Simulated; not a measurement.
# AuIn2, r2SCANh: a self-consistent calculation at fixed positions

Program: an electronic-structure code (development build), plane waves with its own PAW datasets. The cell matches entry 9009001 of the Crystallography Open Database, at 1.019 times its volume per atom.

## Input

Lengths are in Å, energies in eV and positions fractional. Keys for the starting density, mixing and convergence are left out.

```yaml
crystal:
  lattice:
    - [0.0, 3.271501, 3.271501]
    - [3.271501, 0.0, 3.271501]
    - [3.271501, 3.271501, 0.0]
  atoms:
    - { symbol: Au, position: [0.0, 0.0, 0.0] }
    - { symbol: In, position: [0.25, 0.25, 0.25] }
    - { symbol: In, position: [0.75, 0.75, 0.75] }
kpoints:
  mp_grid: { grid: [3, 3, 3], shift: [0, 0, 0] }
magnetization:
  spin_polarized: false
scf:
  occupations: { method: cold, width: 0.0379 }
hamiltonian:
  pseudopotentials: { kind: paw }
  xc: r2scanh
basis:
  ecutwfc: 500
```

## Result

The hybrid ran on the mesh above. Its free energy and density were then corrected to a 5×5×5 mesh, by adding the change that an r2SCAN run showed between the two meshes.

- Free energy: -24386.6990 eV per cell, -8128.8997 eV per atom (its zero depends on the PAW datasets)
- Valence electrons: 45
- k-points at the start of the run: 4
- Spin: not polarised

Electrons near each atom are the smooth valence density's integral over a sphere (radii in Å: Au 1.40, In 1.40). The spheres may overlap, only waves up to 11 Å⁻¹ are summed, and the values aren't ionic charges.

| Atom | Electrons |
|---|---|
| Au 1 | 18.01 |
| In 2 | 11.44 |
| In 3 | 11.44 |

Long-wave Fourier components of the smooth valence density, as its integral over the cell times exp(-iG·r), in electrons:

| h k l | d, Å | Re | Im |
|---|---|---|---|
| 0 1 0 | 3.778 | 13.9 | 0.00 |
| 1 0 0 | 3.778 | 13.9 | 0.00 |
| 0 0 1 | 3.778 | 13.9 | 0.00 |
| 1 1 1 | 3.778 | 13.9 | 0.00 |
| 0 1 1 | 3.272 | -3.61 | 0.00 |
| 1 0 1 | 3.272 | -3.61 | 0.00 |
| 1 1 0 | 3.272 | -3.61 | 0.00 |
| 0 1 -1 | 2.313 | 20.2 | 0.00 |
| 1 0 -1 | 2.313 | 20.2 | 0.00 |
| 1 2 1 | 2.313 | 20.2 | 0.00 |
| 1 -1 0 | 2.313 | 20.2 | 0.00 |
| 2 1 1 | 2.313 | 20.2 | 0.00 |
| 1 1 2 | 2.313 | 20.2 | 0.00 |
| 0 2 1 | 1.973 | 6.79 | 0.00 |

This state isn't known to be the ground state.
